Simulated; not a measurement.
# Ag4P8, a composed functional: a self-consistent calculation at fixed positions

Program: an electronic-structure code (development build), plane waves with its own PAW datasets. The cell is strained, with displaced atoms. It was generated, and needn't be a real material.

## Input

Lengths are in Å, energies in eV and positions fractional. Keys for the starting density, mixing and convergence are left out.

```yaml
crystal:
  lattice:
    - [6.147605, -0.046418, 0.057887]
    - [-0.037772, 5.080313, 0.139344]
    - [3.138738, 0.174017, 6.867662]
  atoms:
    - { symbol: Ag, position: [0.771465, 0.433074, 0.407313] }
    - { symbol: Ag, position: [0.774047, 0.986308, 0.088123] }
    - { symbol: Ag, position: [0.260052, 0.575874, 0.61516] }
    - { symbol: Ag, position: [0.241545, 0.033228, 0.892239] }
    - { symbol: P, position: [0.551748, 0.720626, 0.713303] }
    - { symbol: P, position: [0.904183, 0.285249, 0.809697] }
    - { symbol: P, position: [0.389722, 0.242341, 0.331579] }
    - { symbol: P, position: [0.080514, 0.699675, 0.22561] }
    - { symbol: P, position: [0.868173, 0.150124, 0.566393] }
    - { symbol: P, position: [0.646273, 0.565154, 0.939032] }
    - { symbol: P, position: [0.150973, 0.921809, 0.399653] }
    - { symbol: P, position: [0.31027, 0.350494, 0.091822] }
kpoints:
  mp_grid: { grid: [3, 4, 3], shift: [0.0, 0.0, 0.5] }
magnetization:
  spin_polarized: false
scf:
  occupations: { method: gaussian, width: 0.0519 }
  lower_state_search: "off"
hamiltonian:
  pseudopotentials: { kind: paw }
  xc: { exchange: rpw86, correlation: vwn5 }
basis:
  ecutwfc: 420
```

## Result

- Free energy: -37029.6520 eV per cell, -3085.8043 eV per atom (its zero depends on the PAW datasets)
- Energy extrapolated to zero smearing: -37029.6520 eV per cell
- Valence electrons: 116
- k-points at the start of the run: 19
- Spin: not polarised

Electrons near each atom are the smooth valence density's integral over a sphere (radii in Å: Ag 1.40, P 1.39). The spheres may overlap, only waves up to 11 Å⁻¹ are summed, and the values aren't ionic charges.

| Atom | Electrons |
|---|---|
| Ag 1 | 18.59 |
| Ag 2 | 18.17 |
| Ag 3 | 18.27 |
| Ag 4 | 18.24 |
| P 5 | 4.85 |
| P 6 | 5.21 |
| P 7 | 5.04 |
| P 8 | 5.30 |
| P 9 | 5.41 |
| P 10 | 5.15 |
| P 11 | 5.55 |
| P 12 | 5.11 |

Long-wave Fourier components of the smooth valence density, as its integral over the cell times exp(-iG·r), in electrons:

| h k l | d, Å | Re | Im |
|---|---|---|---|
| 0 0 1 | 6.830 | 0.15 | 2.47 |
| 1 0 1 | 5.646 | 24.7 | -3.51 |
| 1 0 0 | 5.564 | 5.57 | -1.97 |
| 0 1 0 | 5.074 | 0.45 | -3.78 |
| 0 1 1 | 4.188 | 33.0 | -2.32 |
| 0 1 -1 | 3.967 | 42.8 | 0.09 |
| 1 -1 0 | 3.821 | -2.72 | 0.57 |
| 1 1 1 | 3.791 | -1.91 | 6.33 |
| 1 -1 1 | 3.757 | 10.3 | 1.34 |
| 1 0 2 | 3.693 | 1.14 | 10.1 |
| 1 1 0 | 3.681 | 13.5 | -3.42 |
| 1 0 -1 | 3.625 | -25.6 | 4.05 |
| 0 0 2 | 3.415 | 14.0 | 1.87 |
| 2 0 1 | 3.073 | 1.22 | -4.57 |

This state isn't known to be the ground state.
